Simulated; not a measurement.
# O8Se4, a composed functional: a self-consistent calculation at fixed positions

Program: an electronic-structure code (development build), plane waves with its own PAW datasets. The cell is strained, with displaced atoms. It was generated, and needn't be a real material.

## Input

Lengths are in Å, energies in eV and positions fractional. Keys for the starting density, mixing and convergence are left out.

```yaml
crystal:
  lattice:
    - [5.114265, -0.01844, -0.075919]
    - [-0.016252, 4.604217, -0.024165]
    - [-0.112721, -0.040708, 7.713651]
  atoms:
    - { symbol: O, position: [0.239501, 0.132014, 0.847089] }
    - { symbol: O, position: [0.754665, 0.867204, 0.330027] }
    - { symbol: O, position: [0.764883, 0.165247, 0.85084] }
    - { symbol: O, position: [0.263745, 0.858376, 0.34951] }
    - { symbol: O, position: [0.45935, 0.659995, 0.973665] }
    - { symbol: O, position: [0.500492, 0.36523, 0.455776] }
    - { symbol: O, position: [0.966785, 0.762596, 0.651748] }
    - { symbol: O, position: [0.029532, 0.2708, 0.167865] }
    - { symbol: Se, position: [0.495497, 0.24615, 0.972025] }
    - { symbol: Se, position: [0.538963, 0.727457, 0.486828] }
    - { symbol: Se, position: [0.014342, 0.112607, 0.371978] }
    - { symbol: Se, position: [0.020746, 0.843877, 0.856879] }
kpoints:
  mp_grid: { grid: [4, 4, 3], shift: [0.0, 0.5, 0.5] }
magnetization:
  spin_polarized: false
scf:
  occupations: { method: fermi_dirac }
  lower_state_search: "off"
hamiltonian:
  pseudopotentials: { kind: paw }
  xc:
    exchange: { pbe: { weight: 1.0, kappa: 0.461, mu: 0.1504 } }
    correlation: pbesol
basis:
  ecutwfc: 420
```

## Result

- Free energy: -26221.4174 eV per cell, -2185.1181 eV per atom (its zero depends on the PAW datasets)
- Energy extrapolated to zero smearing: -26221.4174 eV per cell
- Valence electrons: 112
- k-points at the start of the run: 24
- Spin: not polarised

Electrons near each atom are the smooth valence density's integral over a sphere (radii in Å: O 0.95, Se 1.40). The spheres may overlap, only waves up to 11 Å⁻¹ are summed, and the values aren't ionic charges.

| Atom | Electrons |
|---|---|
| O 1 | 5.91 |
| O 2 | 5.78 |
| O 3 | 5.72 |
| O 4 | 5.76 |
| O 5 | 5.47 |
| O 6 | 5.64 |
| O 7 | 5.73 |
| O 8 | 5.59 |
| Se 9 | 16.14 |
| Se 10 | 16.09 |
| Se 11 | 16.22 |
| Se 12 | 16.16 |

Long-wave Fourier components of the smooth valence density, as its integral over the cell times exp(-iG·r), in electrons:

| h k l | d, Å | Re | Im |
|---|---|---|---|
| 0 0 1 | 7.711 | -0.98 | 0.85 |
| 1 0 0 | 5.112 | 0.72 | -1.29 |
| 0 1 0 | 4.604 | 21.9 | 2.23 |
| 1 0 -1 | 4.320 | -0.49 | -6.12 |
| 1 0 1 | 4.204 | -1.29 | -4.62 |
| 0 1 -1 | 3.972 | 7.58 | -18.0 |
| 0 1 1 | 3.934 | -8.07 | -18.9 |
| 0 0 2 | 3.855 | 17.4 | 43.2 |
| 1 -1 0 | 3.434 | 24.3 | -2.93 |
| 1 1 0 | 3.409 | 19.1 | -0.45 |
| 1 -1 -1 | 3.151 | -30.4 | -16.2 |
| 1 1 -1 | 3.150 | 19.4 | 19.1 |
| 1 -1 1 | 3.123 | 12.3 | -21.5 |
| 1 0 -2 | 3.123 | -38.2 | -3.68 |

This state isn't known to be the ground state.
